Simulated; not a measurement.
# Cu2CaS2, a composed functional: a self-consistent calculation at fixed positions

Program: an electronic-structure code (development build), plane waves with its own PAW datasets. The cell is strained, with displaced atoms. It was generated, and needn't be a real material.

## Input

Lengths are in Å, energies in eV and positions fractional. Keys for the starting density, mixing and convergence are left out.

```yaml
crystal:
  lattice:
    - [2.04234, 3.418813, -0.042891]
    - [-1.895619, 3.334103, -0.015575]
    - [-0.045224, -0.055885, 6.568481]
  atoms:
    - { symbol: Cu, position: [0.386101, 0.334167, 0.368602], spin: 1.0 }
    - { symbol: Cu, position: [0.65617, 0.66789, 0.632533], spin: 1.0 }
    - { symbol: Ca, position: [0.007518, 0.953448, 0.977579] }
    - { symbol: S, position: [0.322159, 0.346397, 0.726756] }
    - { symbol: S, position: [0.674368, 0.651781, 0.266032] }
kpoints:
  mp_grid: { grid: [3, 3, 2], shift: [0, 0, 0] }
magnetization:
  spin_polarized: true
scf:
  occupations: { method: fermi_dirac }
hamiltonian:
  pseudopotentials: { kind: paw }
  xc:
    exchange: hjs_pbesol
    correlation: pbesol
    exx: { coeff: 0.161, omega: 0.217 }
basis:
  ecutwfc: 420
```

## Result

The hybrid ran on the mesh above. Its free energy and density were then corrected to a 5×5×3 mesh, by adding the change that a PBEsol run showed between the two meshes.

- Free energy: -16770.3453 eV per cell, -3354.0691 eV per atom (its zero depends on the PAW datasets)
- Valence electrons: 60
- k-points at the start of the run: 10
- Spin: collinear, with every site's spin moment under 0.01 μB

Electrons near each atom are the smooth valence density's integral over a sphere (radii in Å: Cu 1.40, Ca 1.40, S 1.32). The spheres may overlap, only waves up to 11 Å⁻¹ are summed, and the values aren't ionic charges.

| Atom | Electrons |
|---|---|
| Cu 1 | 18.81 |
| Cu 2 | 18.77 |
| Ca 3 | 8.49 |
| S 4 | 5.55 |
| S 5 | 5.52 |

Long-wave Fourier components of the smooth valence density, as its integral over the cell times exp(-iG·r), in electrons:

| h k l | d, Å | Re | Im |
|---|---|---|---|
| 0 0 1 | 6.567 | -16.9 | 1.21 |
| 1 0 0 | 3.465 | -17.0 | 2.38 |
| 1 1 0 | 3.374 | -6.74 | 2.81 |
| 0 1 0 | 3.337 | -13.0 | 1.86 |
| 0 0 2 | 3.284 | -2.85 | 1.46 |
| 1 0 -1 | 3.090 | 30.2 | -4.84 |
| 1 0 1 | 3.039 | 7.58 | 1.12 |
| 1 1 -1 | 3.022 | -3.48 | 2.49 |
| 1 1 1 | 2.981 | 27.2 | -1.87 |
| 0 1 1 | 2.979 | 0.77 | 2.55 |
| 0 1 -1 | 2.972 | 30.0 | 0.84 |
| 1 0 -2 | 2.408 | -11.5 | 0.72 |
| 1 1 -2 | 2.373 | 30.2 | -3.53 |
| 1 0 2 | 2.360 | 25.6 | -1.81 |

This state isn't known to be the ground state.
